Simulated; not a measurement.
# Fe2TiSn, a composed functional +U: a self-consistent calculation at fixed positions

Program: an electronic-structure code (development build), plane waves with its own PAW datasets. The cell is a slab in vacuum. It was generated, and needn't be a real material.

## Input

Lengths are in Å, energies in eV and positions fractional. Keys for the starting density, mixing and convergence are left out.

```yaml
crystal:
  lattice:
    - [4.2237, 0.0, 0.0]
    - [0.011371, 5.992564, 0.0]
    - [0.0, 0.0, 17.0812928]
  atoms:
    - { symbol: Fe, position: [0.755695, 0.513738, 0.49762041] }
    - { symbol: Fe, position: [0.796888, 0.018961, 0.50223274] }
    - { symbol: Ti, position: [0.264328, 0.242091, 0.49783957] }
    - { symbol: Sn, position: [0.266211, 0.728234, 0.50237959] }
kpoints:
  mp_grid: { grid: [4, 3, 1], shift: [0.0, 0.0, 0.0] }
magnetization:
  spin_polarized: false
scf:
  occupations: { method: cold, width: 0.1069 }
  lower_state_search: "off"
hamiltonian:
  pseudopotentials: { kind: paw }
  xc:
    exchange: { pbe: { weight: 1.0, kappa: 0.539, mu: 0.129 } }
    correlation: pbe
  hubbard:
    projectors: all-electron-ortho-atomic
    sites:
      - { species: Fe, l: d, u: 6.46, j: 0.94 }
      - { species: Ti, l: d, u: 7.59, j: 0.6 }
efield:
  axis: 3
  dipole_correction: true
basis:
  ecutwfc: 420
```

## Result

- Free energy: -17280.8781 eV per cell, -4320.2195 eV per atom (its zero depends on the PAW datasets)
- Energy extrapolated to zero smearing: -17280.8765 eV per cell
- Valence electrons: 58
- k-points at the start of the run: 7
- Spin: not polarised

Electrons near each atom are the smooth valence density's integral over a sphere (radii in Å: Fe 1.40, Ti 1.40, Sn 1.40). The spheres may overlap, only waves up to 11 Å⁻¹ are summed, and the values aren't ionic charges.

| Atom | Electrons |
|---|---|
| Fe 1 | 15.54 |
| Fe 2 | 15.45 |
| Ti 3 | 10.58 |
| Sn 4 | 12.43 |

Eigenvalues of the Hubbard occupation matrices (for one spin):

- Fe 1 3d: 0.02 0.64 0.87 0.95 0.98
- Fe 2 3d: 0.02 0.61 0.88 0.95 0.98
- Ti 3 3d: 0.03 0.04 0.07 0.13 0.84

Long-wave Fourier components of the smooth valence density, as its integral over the cell times exp(-iG·r), in electrons:

| h k l | d, Å | Re | Im |
|---|---|---|---|
| 0 0 1 | 17.081 | -57.0 | 0.03 |
| 0 0 2 | 8.541 | 54.4 | -0.06 |
| 0 1 0 | 5.993 | -1.20 | 1.31 |
| 0 0 3 | 5.694 | -50.7 | 0.08 |
| 0 1 1 | 5.655 | 0.91 | -0.86 |
| 0 1 -1 | 5.655 | 1.44 | -1.62 |
| 0 1 2 | 4.905 | -0.60 | 0.32 |
| 0 1 -2 | 4.905 | -1.61 | 1.81 |
| 0 0 4 | 4.270 | 46.4 | -0.08 |
| 1 0 0 | 4.224 | 2.50 | 7.06 |
| 0 1 3 | 4.128 | 0.30 | 0.26 |
| 0 1 -3 | 4.128 | 1.70 | -1.88 |
| 1 0 1 | 4.100 | -2.43 | -7.04 |
| 1 0 -1 | 4.100 | -2.55 | -7.12 |

This state isn't known to be the ground state.
